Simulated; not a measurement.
# Sb2TaPd2, PBE: a self-consistent calculation at fixed positions

Program: an electronic-structure code (development build), plane waves with its own PAW datasets. The cell is a known structure type with other elements put in, then strained and with its atoms displaced. It was generated, and needn't be a real material.

## Input

Lengths are in Å, energies in eV and positions fractional. Keys for the starting density, mixing and convergence are left out.

```yaml
crystal:
  lattice:
    - [0.007017, 4.326205, -0.061581]
    - [4.47026, 0.007017, 0.041429]
    - [2.189396, 2.239806, -5.194554]
  atoms:
    - { symbol: Sb, position: [0.405744, 0.383946, 0.226864] }
    - { symbol: Sb, position: [0.617596, 0.627117, 0.7556] }
    - { symbol: Ta, position: [0.005358, 0.008391, 0.008025] }
    - { symbol: Pd, position: [0.750233, 0.251157, 0.494022] }
    - { symbol: Pd, position: [0.232311, 0.730739, 0.517281] }
kpoints:
  mp_grid: { grid: [5, 4, 4], shift: [0.5, 0.5, 0.5] }
magnetization:
  spin_polarized: false
scf:
  occupations: { method: fermi_dirac }
  lower_state_search: "off"
hamiltonian:
  pseudopotentials: { kind: paw }
  xc: pbe
basis:
  ecutwfc: 420
```

## Result

- Free energy: -36844.1847 eV per cell, -7368.8369 eV per atom (its zero depends on the PAW datasets)
- Energy extrapolated to zero smearing: -36844.0985 eV per cell
- Valence electrons: 79
- k-points at the start of the run: 40
- Spin: not polarised

Electrons near each atom are the smooth valence density's integral over a sphere (radii in Å: Sb 1.40, Ta 1.40, Pd 1.40). The spheres may overlap, only waves up to 11 Å⁻¹ are summed, and the values aren't ionic charges.

| Atom | Electrons |
|---|---|
| Sb 1 | 13.43 |
| Sb 2 | 13.52 |
| Ta 3 | 10.74 |
| Pd 4 | 17.50 |
| Pd 5 | 17.52 |

Long-wave Fourier components of the smooth valence density, as its integral over the cell times exp(-iG·r), in electrons:

| h k l | d, Å | Re | Im |
|---|---|---|---|
| 0 0 1 | 5.182 | -18.5 | 0.71 |
| 0 1 0 | 4.133 | -8.98 | -0.03 |
| 0 1 1 | 4.076 | -8.13 | -1.24 |
| 1 0 1 | 4.032 | -5.88 | -0.44 |
| 1 0 0 | 3.952 | -6.84 | 1.04 |
| 1 1 1 | 3.114 | 0.91 | -3.75 |
| 1 -1 0 | 3.103 | 0.80 | -0.52 |
| 0 1 -1 | 2.759 | 19.0 | -0.66 |
| 1 0 2 | 2.737 | 14.6 | -0.35 |
| 0 1 2 | 2.709 | 16.8 | -0.20 |
| 1 -1 1 | 2.702 | 26.7 | -0.97 |
| 1 1 2 | 2.678 | 27.2 | -0.17 |
| 1 0 -1 | 2.663 | 11.3 | -1.25 |
| 1 1 0 | 2.660 | 28.4 | 1.62 |

This state isn't known to be the ground state.
